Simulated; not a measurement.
# Nd2Pd2K2O6, PBE: a self-consistent calculation at fixed positions

Program: an electronic-structure code (development build), plane waves with its own PAW datasets. The cell is strained, with displaced atoms. It was generated, and needn't be a real material.

## Input

Lengths are in Å, energies in eV and positions fractional. Keys for the starting density, mixing and convergence are left out.

```yaml
crystal:
  lattice:
    - [0.008354, 3.952433, 0.006084]
    - [6.572645, -1.962232, 0.011481]
    - [1.880939, -0.00695, -7.088195]
  atoms:
    - { symbol: Nd, position: [0.625963, 0.279185, 0.947794] }
    - { symbol: Nd, position: [0.365216, 0.686886, 0.108225] }
    - { symbol: Pd, position: [0.028091, 0.018016, 0.213946] }
    - { symbol: Pd, position: [0.901825, 0.956428, 0.792705] }
    - { symbol: K, position: [0.33193, 0.695149, 0.565489] }
    - { symbol: K, position: [0.632235, 0.252633, 0.467363] }
    - { symbol: O, position: [0.804641, 0.658205, 0.878075] }
    - { symbol: O, position: [0.122707, 0.340734, 0.11508] }
    - { symbol: O, position: [0.518492, 0.015056, 0.770769] }
    - { symbol: O, position: [0.557749, 0.009998, 0.207896] }
    - { symbol: O, position: [0.139776, 0.304957, 0.703536] }
    - { symbol: O, position: [0.843421, 0.658925, 0.251791] }
kpoints:
  mp_grid: { grid: [5, 3, 3], shift: [0.0, 0.0, 0.5] }
magnetization:
  spin_polarized: false
scf:
  occupations: { method: fermi_dirac }
  lower_state_search: "off"
hamiltonian:
  pseudopotentials: { kind: paw }
  xc: pbe
basis:
  ecutwfc: 420
```

## Result

- Free energy: -35089.9442 eV per cell, -2924.1620 eV per atom (its zero depends on the PAW datasets)
- Energy extrapolated to zero smearing: -35089.3813 eV per cell
- Valence electrons: 118
- k-points at the start of the run: 23
- Spin: not polarised

Electrons near each atom are the smooth valence density's integral over a sphere (radii in Å: Nd 1.40, Pd 1.40, K 1.40, O 0.95). The spheres may overlap, only waves up to 11 Å⁻¹ are summed, and the values aren't ionic charges.

| Atom | Electrons |
|---|---|
| Nd 1 | 11.61 |
| Nd 2 | 11.69 |
| Pd 3 | 17.73 |
| Pd 4 | 18.23 |
| K 5 | 7.89 |
| K 6 | 7.96 |
| O 7 | 5.66 |
| O 8 | 5.67 |
| O 9 | 5.87 |
| O 10 | 5.79 |
| O 11 | 5.54 |
| O 12 | 5.64 |

Long-wave Fourier components of the smooth valence density, as its integral over the cell times exp(-iG·r), in electrons:

| h k l | d, Å | Re | Im |
|---|---|---|---|
| 0 0 1 | 7.092 | 22.6 | -2.13 |
| 0 1 0 | 6.361 | 22.5 | -0.20 |
| 0 1 1 | 5.478 | 6.30 | 2.07 |
| 0 1 -1 | 4.231 | 0.27 | -0.72 |
| 1 0 0 | 3.780 | 7.50 | 8.22 |
| 1 -1 0 | 3.769 | 8.23 | 6.95 |
| 0 0 2 | 3.546 | -22.8 | -7.79 |
| 0 1 2 | 3.499 | -25.7 | -3.98 |
| 1 -1 -1 | 3.442 | 9.60 | -0.44 |
| 1 0 1 | 3.441 | -4.50 | 2.43 |
| 1 0 -1 | 3.239 | 11.9 | 7.05 |
| 1 -1 1 | 3.225 | 4.31 | 0.97 |
| 0 2 1 | 3.224 | -8.08 | -1.18 |
| 0 2 0 | 3.180 | 0.98 | -4.86 |

This state isn't known to be the ground state.
